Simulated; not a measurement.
# Na8Rh2O6, PBE: a self-consistent calculation at fixed positions

Program: an electronic-structure code (development build), plane waves with its own PAW datasets. The cell is a known structure type with other elements put in, then strained and with its atoms displaced. It was generated, and needn't be a real material.

## Input

Lengths are in Å, energies in eV and positions fractional. Keys for the starting density, mixing and convergence are left out.

```yaml
crystal:
  lattice:
    - [8.271175, -0.002806, -0.016866]
    - [-2.290535, 5.930837, -0.032698]
    - [-0.008354, -2.953486, 5.089335]
  atoms:
    - { symbol: Na, position: [0.290501, 0.81254, 0.718187] }
    - { symbol: Na, position: [0.111881, 0.684691, 0.183845] }
    - { symbol: Na, position: [0.188197, 0.246984, 0.601014] }
    - { symbol: Rh, position: [0.013024, 0.994046, 0.007059] }
    - { symbol: O, position: [0.86242, 0.657058, 0.028429] }
    - { symbol: O, position: [0.542295, 0.904196, 0.540793] }
    - { symbol: O, position: [0.105127, 0.301275, 0.290323] }
    - { symbol: Na, position: [0.784624, 0.829021, 0.406982] }
    - { symbol: Na, position: [0.602983, 0.686472, 0.777996] }
    - { symbol: Na, position: [0.388789, 0.47335, 0.225271] }
    - { symbol: Na, position: [0.713825, 0.274086, 0.961766] }
    - { symbol: O, position: [0.374048, 0.67144, 0.992716] }
    - { symbol: O, position: [0.039967, 0.92514, 0.659372] }
    - { symbol: O, position: [0.574884, 0.298498, 0.305518] }
    - { symbol: Na, position: [0.892763, 0.490584, 0.562018] }
    - { symbol: Rh, position: [0.497191, 0.992348, 0.295333] }
kpoints:
  mp_grid: { grid: [3, 4, 4], shift: [0.0, 0.0, 0.5] }
magnetization:
  spin_polarized: false
scf:
  occupations: { method: fermi_dirac }
  lower_state_search: "off"
hamiltonian:
  pseudopotentials: { kind: paw }
  xc: pbe
basis:
  ecutwfc: 420
```

## Result

- Free energy: -28101.2193 eV per cell, -1756.3262 eV per atom (its zero depends on the PAW datasets)
- Energy extrapolated to zero smearing: -28101.0730 eV per cell
- Valence electrons: 142
- k-points at the start of the run: 24
- Spin: not polarised

Electrons near each atom are the smooth valence density's integral over a sphere (radii in Å: Na 1.40, Rh 1.40, O 0.95). The spheres may overlap, only waves up to 11 Å⁻¹ are summed, and the values aren't ionic charges.

| Atom | Electrons |
|---|---|
| Na 1 | 8.37 |
| Na 2 | 8.44 |
| Na 3 | 8.49 |
| Rh 4 | 16.91 |
| O 5 | 5.59 |
| O 6 | 5.68 |
| O 7 | 5.74 |
| Na 8 | 8.51 |
| Na 9 | 8.34 |
| Na 10 | 8.50 |
| Na 11 | 8.47 |
| O 12 | 5.68 |
| O 13 | 5.64 |
| O 14 | 5.69 |
| Na 15 | 8.36 |
| Rh 16 | 17.17 |

Long-wave Fourier components of the smooth valence density, as its integral over the cell times exp(-iG·r), in electrons:

| h k l | d, Å | Re | Im |
|---|---|---|---|
| 1 0 0 | 7.542 | -0.09 | -2.13 |
| 1 -1 0 | 5.379 | 1.32 | -0.15 |
| 0 1 -1 | 5.128 | 7.87 | 4.61 |
| 0 1 0 | 5.110 | 13.0 | 17.3 |
| 0 0 1 | 5.071 | 1.42 | -14.0 |
| 1 -1 1 | 4.697 | 7.26 | 3.12 |
| 1 0 -1 | 4.690 | 11.5 | -10.1 |
| 1 1 -1 | 3.896 | 11.4 | -6.56 |
| 2 -1 0 | 3.893 | 37.4 | -17.3 |
| 1 0 1 | 3.849 | 7.53 | 9.99 |
| 2 0 0 | 3.771 | 18.2 | -7.09 |
| 1 1 0 | 3.599 | -0.13 | -3.21 |
| 2 0 -1 | 3.387 | 1.84 | 19.6 |
| 2 -1 1 | 3.375 | 17.3 | -14.8 |

This state isn't known to be the ground state.
